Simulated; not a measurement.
# Ta5As4, a composed functional: a self-consistent calculation at fixed positions

Program: an electronic-structure code (development build), plane waves with its own PAW datasets. The cell matches entry 8104117 of the Crystallography Open Database, at 1.032 times its volume per atom.

## Input

Lengths are in Å, energies in eV and positions fractional. Keys for the starting density, mixing and convergence are left out.

```yaml
crystal:
  lattice:
    - [0.0, 0.0, 3.466297]
    - [4.951167, -4.951167, 1.733148]
    - [4.951167, 4.951167, -1.733148]
  atoms:
    - { symbol: Ta, position: [0.0, 0.0, 0.0] }
    - { symbol: As, position: [0.284, 0.7678, 0.3358] }
    - { symbol: As, position: [0.0518, 0.6642, 0.7678] }
    - { symbol: As, position: [0.716, 0.2322, 0.6642] }
    - { symbol: As, position: [0.9482, 0.3358, 0.2322] }
    - { symbol: Ta, position: [0.3682, 0.9368, 0.6732] }
    - { symbol: Ta, position: [0.305, 0.3268, 0.9368] }
    - { symbol: Ta, position: [0.6318, 0.0632, 0.3268] }
    - { symbol: Ta, position: [0.695, 0.6732, 0.0632] }
kpoints:
  mp_grid: { grid: [3, 2, 2], shift: [0, 0, 0] }
magnetization:
  spin_polarized: false
scf:
  occupations: { method: methfessel_paxton, width: 0.2051 }
hamiltonian:
  pseudopotentials: { kind: paw }
  xc:
    exchange: hjs_pbesol
    correlation: pbesol
    exx: { coeff: 0.231, omega: 0.215 }
basis:
  ecutwfc: 420
```

## Result

The hybrid ran on the mesh above. Its free energy and density were then corrected to a 6×3×3 mesh, by adding the change that a PBEsol run showed between the two meshes.

- Free energy: -68492.1476 eV per cell, -7610.2386 eV per atom (its zero depends on the PAW datasets)
- Valence electrons: 125
- k-points at the start of the run: 8
- Spin: not polarised

Electrons near each atom are the smooth valence density's integral over a sphere (radii in Å: Ta 1.40, As 1.40). The spheres may overlap, only waves up to 11 Å⁻¹ are summed, and the values aren't ionic charges.

| Atom | Electrons |
|---|---|
| Ta 1 | 11.33 |
| As 2 | 14.35 |
| As 3 | 14.35 |
| As 4 | 14.35 |
| As 5 | 14.35 |
| Ta 6 | 11.25 |
| Ta 7 | 11.25 |
| Ta 8 | 11.25 |
| Ta 9 | 11.25 |

Long-wave Fourier components of the smooth valence density, as its integral over the cell times exp(-iG·r), in electrons:

| h k l | d, Å | Re | Im |
|---|---|---|---|
| 0 0 1 | 7.002 | 10.6 | 0.00 |
| 0 1 0 | 7.002 | 10.6 | 0.00 |
| 0 1 1 | 4.951 | -9.83 | 0.00 |
| 0 1 -1 | 4.951 | -9.83 | 0.00 |
| 0 0 2 | 3.501 | -22.1 | 0.00 |
| 0 2 0 | 3.501 | -22.1 | 0.00 |
| 1 0 0 | 3.272 | 8.15 | 0.00 |
| 1 0 -1 | 3.272 | 8.15 | 0.00 |
| 1 1 0 | 3.272 | 8.15 | 0.00 |
| 1 1 -1 | 3.272 | 8.15 | 0.00 |
| 0 1 2 | 3.131 | -4.54 | 0.00 |
| 0 1 -2 | 3.131 | 13.6 | 0.00 |
| 0 2 1 | 3.131 | 13.6 | 0.00 |
| 0 2 -1 | 3.131 | -4.54 | 0.00 |

This state isn't known to be the ground state.
